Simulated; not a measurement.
# LaBi2O4IF, PBE: a self-consistent calculation at fixed positions

Program: an electronic-structure code (development build), plane waves with its own PAW datasets. The cell is a crystal's, with a point defect. It was generated, and needn't be a real material.

## Input

Lengths are in Å, energies in eV and positions fractional. Keys for the starting density, mixing and convergence are left out.

```yaml
crystal:
  lattice:
    - [4.013416, -0.00146, -0.003506]
    - [-0.00146, 4.003901, 0.000422]
    - [-0.008461, 0.001018, 9.679812]
  atoms:
    - { symbol: La, position: [0.97213, 0.011387, 0.007577] }
    - { symbol: Bi, position: [0.497345, 0.510419, 0.72782] }
    - { symbol: Bi, position: [0.567741, 0.511826, 0.239488] }
    - { symbol: O, position: [0.477436, 0.041587, 0.858067] }
    - { symbol: O, position: [0.997379, 0.503636, 0.830431] }
    - { symbol: O, position: [0.548221, 0.026967, 0.134066] }
    - { symbol: O, position: [0.056853, 0.522576, 0.155298] }
    - { symbol: I, position: [0.049381, 0.936918, 0.495559] }
    - { symbol: F, position: [0.986113, 0.551907, 0.426309] }
kpoints:
  mp_grid: { grid: [5, 5, 2], shift: [0.0, 0.0, 0.5] }
magnetization:
  spin_polarized: false
scf:
  occupations: { method: gaussian, width: 0.0762 }
  lower_state_search: "off"
hamiltonian:
  pseudopotentials: { kind: paw }
  xc: pbe
basis:
  ecutwfc: 420
```

## Result

- Free energy: -41632.8842 eV per cell, -4625.8760 eV per atom (its zero depends on the PAW datasets)
- Energy extrapolated to zero smearing: -41632.8826 eV per cell
- Valence electrons: 89
- k-points at the start of the run: 25
- Spin: not polarised

Electrons near each atom are the smooth valence density's integral over a sphere (radii in Å: La 1.40, Bi 1.40, O 0.95, I 1.40, F 0.96). The spheres may overlap, only waves up to 11 Å⁻¹ are summed, and the values aren't ionic charges.

| Atom | Electrons |
|---|---|
| La 1 | 8.42 |
| Bi 2 | 12.69 |
| Bi 3 | 12.85 |
| O 4 | 5.63 |
| O 5 | 5.64 |
| O 6 | 5.77 |
| O 7 | 5.74 |
| I 8 | 15.85 |
| F 9 | 6.96 |

Long-wave Fourier components of the smooth valence density, as its integral over the cell times exp(-iG·r), in electrons:

| h k l | d, Å | Re | Im |
|---|---|---|---|
| 0 0 1 | 9.680 | 0.42 | -3.51 |
| 0 0 2 | 4.840 | -4.21 | 0.11 |
| 1 0 0 | 4.013 | 4.58 | 0.81 |
| 0 1 0 | 4.004 | -8.24 | 6.26 |
| 1 0 -1 | 3.710 | -15.7 | 7.68 |
| 1 0 1 | 3.705 | -6.96 | 0.23 |
| 0 1 1 | 3.700 | 3.33 | -5.79 |
| 0 1 -1 | 3.700 | -0.38 | -9.39 |
| 0 0 3 | 3.227 | -22.7 | -8.26 |
| 1 0 -2 | 3.092 | 29.0 | -12.2 |
| 1 0 2 | 3.087 | 30.3 | 2.72 |
| 0 1 2 | 3.085 | 28.8 | 3.07 |
| 0 1 -2 | 3.085 | 29.6 | 4.11 |
| 1 -1 0 | 2.836 | 3.39 | -9.65 |

This state isn't known to be the ground state.
